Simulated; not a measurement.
# Y2In8Co2, r2SCAN: a self-consistent calculation at fixed positions

Program: an electronic-structure code (development build), plane waves with its own PAW datasets. The cell is a known structure type with other elements put in, at an estimated volume. It was generated, and needn't be a real material.

## Input

Lengths are in Å, energies in eV and positions fractional. Keys for the starting density, mixing and convergence are left out.

```yaml
crystal:
  lattice:
    - [4.519021, 0.0, 0.0]
    - [2.25951, -8.550269, 0.0]
    - [0.0, 0.0, -7.072926]
  atoms:
    - { symbol: "Y", position: [0.88343, 0.23314, 0.75] }
    - { symbol: "Y", position: [0.11657, 0.76686, 0.25] }
    - { symbol: In, position: [0.31164, 0.37672, 0.05124] }
    - { symbol: In, position: [0.68836, 0.62328, 0.55124] }
    - { symbol: In, position: [0.68836, 0.62328, 0.94876] }
    - { symbol: In, position: [0.31164, 0.37672, 0.44876] }
    - { symbol: In, position: [0.07626, 0.84748, 0.75] }
    - { symbol: In, position: [0.92374, 0.15252, 0.25] }
    - { symbol: Co, position: [0.22416, 0.55168, 0.75] }
    - { symbol: Co, position: [0.77584, 0.44832, 0.25] }
    - { symbol: In, position: [0.5, 0.0, 0.0] }
    - { symbol: In, position: [0.5, 0.0, 0.5] }
kpoints:
  mp_grid: { grid: [4, 2, 3], shift: [0.5, 0.5, 0.5] }
magnetization:
  spin_polarized: false
scf:
  occupations: { method: fermi_dirac }
  lower_state_search: "off"
hamiltonian:
  pseudopotentials: { kind: paw }
  xc: r2scan
basis:
  ecutwfc: 500
```

## Result

- Free energy: -62880.2856 eV per cell, -5240.0238 eV per atom (its zero depends on the PAW datasets)
- Energy extrapolated to zero smearing: -62880.2077 eV per cell
- Valence electrons: 160
- k-points at the start of the run: 8
- Spin: not polarised

Electrons near each atom are the smooth valence density's integral over a sphere (radii in Å: Y 1.40, In 1.40, Co 1.39). The spheres may overlap, only waves up to 11 Å⁻¹ are summed, and the values aren't ionic charges.

| Atom | Electrons |
|---|---|
| Y 1 | 8.71 |
| Y 2 | 8.71 |
| In 3 | 11.58 |
| In 4 | 11.58 |
| In 5 | 11.58 |
| In 6 | 11.58 |
| In 7 | 11.53 |
| In 8 | 11.53 |
| Co 9 | 16.69 |
| Co 10 | 16.69 |
| In 11 | 11.44 |
| In 12 | 11.44 |

Long-wave Fourier components of the smooth valence density, as its integral over the cell times exp(-iG·r), in electrons:

| h k l | d, Å | Re | Im |
|---|---|---|---|
| 0 1 0 | 8.550 | -25.5 | 0.00 |
| 0 1 1 | 5.450 | -20.4 | 0.00 |
| 0 1 -1 | 5.450 | 20.4 | 0.00 |
| 1 1 0 | 4.369 | -1.43 | 0.00 |
| 1 0 0 | 4.369 | -1.44 | 0.00 |
| 0 2 0 | 4.275 | 22.9 | 0.00 |
| 1 1 1 | 3.717 | -16.9 | 0.00 |
| 1 1 -1 | 3.717 | 16.9 | 0.00 |
| 1 0 1 | 3.717 | 16.9 | 0.00 |
| 1 0 -1 | 3.717 | -16.9 | 0.00 |
| 0 2 1 | 3.659 | 14.0 | 0.00 |
| 0 2 -1 | 3.659 | -14.0 | 0.00 |
| 1 2 0 | 3.541 | -3.16 | 0.00 |
| 1 -1 0 | 3.541 | -3.17 | 0.00 |

This state isn't known to be the ground state.
